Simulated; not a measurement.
# Ag2P2Eu2, r2SCAN: a self-consistent calculation at fixed positions

Program: an electronic-structure code (development build), plane waves with its own PAW datasets. The cell is strained, with displaced atoms. It was generated, and needn't be a real material.

## Input

Lengths are in Å, energies in eV and positions fractional. Keys for the starting density, mixing and convergence are left out.

```yaml
crystal:
  lattice:
    - [2.184985, 3.771398, 0.009336]
    - [-2.217841, 3.790368, -0.011814]
    - [0.038773, -0.002623, 8.029069]
  atoms:
    - { symbol: Ag, position: [0.339402, 0.31471, 0.75183] }
    - { symbol: Ag, position: [0.634028, 0.685589, 0.22916] }
    - { symbol: P, position: [0.318376, 0.35028, 0.265132] }
    - { symbol: P, position: [0.696471, 0.611985, 0.770346] }
    - { symbol: Eu, position: [0.004295, 0.010101, 0.988266] }
    - { symbol: Eu, position: [0.014556, 0.99283, 0.515667] }
kpoints:
  mp_grid: { grid: [5, 5, 3], shift: [0.5, 0.0, 0.5] }
magnetization:
  spin_polarized: false
scf:
  occupations: { method: fermi_dirac }
  lower_state_search: standard
hamiltonian:
  pseudopotentials: { kind: paw }
  xc: r2scan
basis:
  ecutwfc: 500
```

## Result

- Free energy: -34276.6162 eV per cell, -5712.7694 eV per atom (its zero depends on the PAW datasets)
- Energy extrapolated to zero smearing: -34276.4506 eV per cell
- Valence electrons: 82
- k-points at the start of the run: 38
- Spin: not polarised

Electrons near each atom are the smooth valence density's integral over a sphere (radii in Å: Ag 1.40, P 1.39, Eu 1.40). The spheres may overlap, only waves up to 11 Å⁻¹ are summed, and the values aren't ionic charges.

| Atom | Electrons |
|---|---|
| Ag 1 | 18.30 |
| Ag 2 | 18.22 |
| P 3 | 4.51 |
| P 4 | 4.63 |
| Eu 5 | 14.74 |
| Eu 6 | 14.70 |

Long-wave Fourier components of the smooth valence density, as its integral over the cell times exp(-iG·r), in electrons:

| h k l | d, Å | Re | Im |
|---|---|---|---|
| 0 0 1 | 8.029 | 2.72 | 2.75 |
| 0 0 2 | 4.014 | -11.5 | -2.82 |
| 0 1 0 | 3.819 | 7.79 | -0.66 |
| 1 0 0 | 3.790 | 3.47 | -2.72 |
| 1 1 0 | 3.781 | 6.20 | -2.97 |
| 0 1 -1 | 3.460 | -22.8 | -0.65 |
| 1 0 1 | 3.438 | 16.4 | 6.26 |
| 0 1 1 | 3.437 | 21.0 | 2.14 |
| 1 1 -1 | 3.421 | 18.5 | -2.62 |
| 1 1 1 | 3.420 | -20.2 | -2.32 |
| 1 0 -1 | 3.417 | -18.8 | -1.42 |
| 0 1 -2 | 2.779 | 25.6 | 0.24 |
| 1 0 2 | 2.767 | 34.9 | 1.63 |
| 0 1 2 | 2.755 | 31.8 | 0.64 |

This state isn't known to be the ground state.
